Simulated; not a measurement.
# Mg4Ni4Ge4, a composed functional: a self-consistent calculation at fixed positions

Program: an electronic-structure code (development build), plane waves with its own PAW datasets. The cell matches entry 4335168 of the Crystallography Open Database, at 1.037 times its volume per atom.

## Input

Lengths are in Å, energies in eV and positions fractional. Keys for the starting density, mixing and convergence are left out.

```yaml
crystal:
  lattice:
    - [6.552142, 0.0, 0.0]
    - [0.0, 4.12064, 0.0]
    - [0.0, 0.0, 7.026213]
  atoms:
    - { symbol: Mg, position: [0.00194, 0.25, 0.68763] }
    - { symbol: Mg, position: [0.49806, 0.75, 0.18763] }
    - { symbol: Mg, position: [0.50194, 0.25, 0.81237] }
    - { symbol: Mg, position: [0.99806, 0.75, 0.31237] }
    - { symbol: Ni, position: [0.34605, 0.25, 0.44589] }
    - { symbol: Ni, position: [0.15395, 0.75, 0.94589] }
    - { symbol: Ni, position: [0.84605, 0.25, 0.05411] }
    - { symbol: Ni, position: [0.65395, 0.75, 0.55411] }
    - { symbol: Ge, position: [0.21043, 0.25, 0.11862] }
    - { symbol: Ge, position: [0.28957, 0.75, 0.61862] }
    - { symbol: Ge, position: [0.71043, 0.25, 0.38138] }
    - { symbol: Ge, position: [0.78957, 0.75, 0.88138] }
kpoints:
  mp_grid: { grid: [3, 5, 3], shift: [0.5, 0.0, 0.5] }
magnetization:
  spin_polarized: false
scf:
  occupations: { method: fermi_dirac, width: 0.0102 }
  lower_state_search: "off"
hamiltonian:
  pseudopotentials: { kind: paw }
  xc: { exchange: { rpw86: 0.7, b88: 0.3 }, correlation: pbe }
basis:
  ecutwfc: 420
```

## Result

- Free energy: -48454.5336 eV per cell, -4037.8778 eV per atom (its zero depends on the PAW datasets)
- Energy extrapolated to zero smearing: -48454.5320 eV per cell
- Valence electrons: 168
- k-points at the start of the run: 12
- Spin: not polarised

Electrons near each atom are the smooth valence density's integral over a sphere (radii in Å: Mg 1.40, Ni 1.38, Ge 1.40). The spheres may overlap, only waves up to 11 Å⁻¹ are summed, and the values aren't ionic charges.

| Atom | Electrons |
|---|---|
| Mg 1 | 8.92 |
| Mg 2 | 8.92 |
| Mg 3 | 8.92 |
| Mg 4 | 8.92 |
| Ni 5 | 17.78 |
| Ni 6 | 17.78 |
| Ni 7 | 17.78 |
| Ni 8 | 17.78 |
| Ge 9 | 13.15 |
| Ge 10 | 13.15 |
| Ge 11 | 13.15 |
| Ge 12 | 13.15 |

Long-wave Fourier components of the smooth valence density, as its integral over the cell times exp(-iG·r), in electrons:

| h k l | d, Å | Re | Im |
|---|---|---|---|
| 1 0 1 | 4.792 | 30.0 | 0.00 |
| 1 0 -1 | 4.792 | 30.0 | 0.00 |
| 0 1 1 | 3.554 | -20.2 | 0.00 |
| 0 1 -1 | 3.554 | 20.2 | 0.00 |
| 0 0 2 | 3.513 | 27.3 | 0.00 |
| 2 0 0 | 3.276 | -26.7 | 0.00 |
| 1 1 1 | 3.124 | 15.2 | 0.00 |
| 1 1 -1 | 3.124 | 15.2 | 0.00 |
| 1 -1 1 | 3.124 | -15.2 | 0.00 |
| 1 -1 -1 | 3.124 | -15.2 | 0.00 |
| 1 0 2 | 3.096 | -9.71 | 0.00 |
| 1 0 -2 | 3.096 | 9.71 | 0.00 |
| 2 0 1 | 2.969 | 5.15 | 0.00 |
| 2 0 -1 | 2.969 | -5.15 | 0.00 |

This state isn't known to be the ground state.
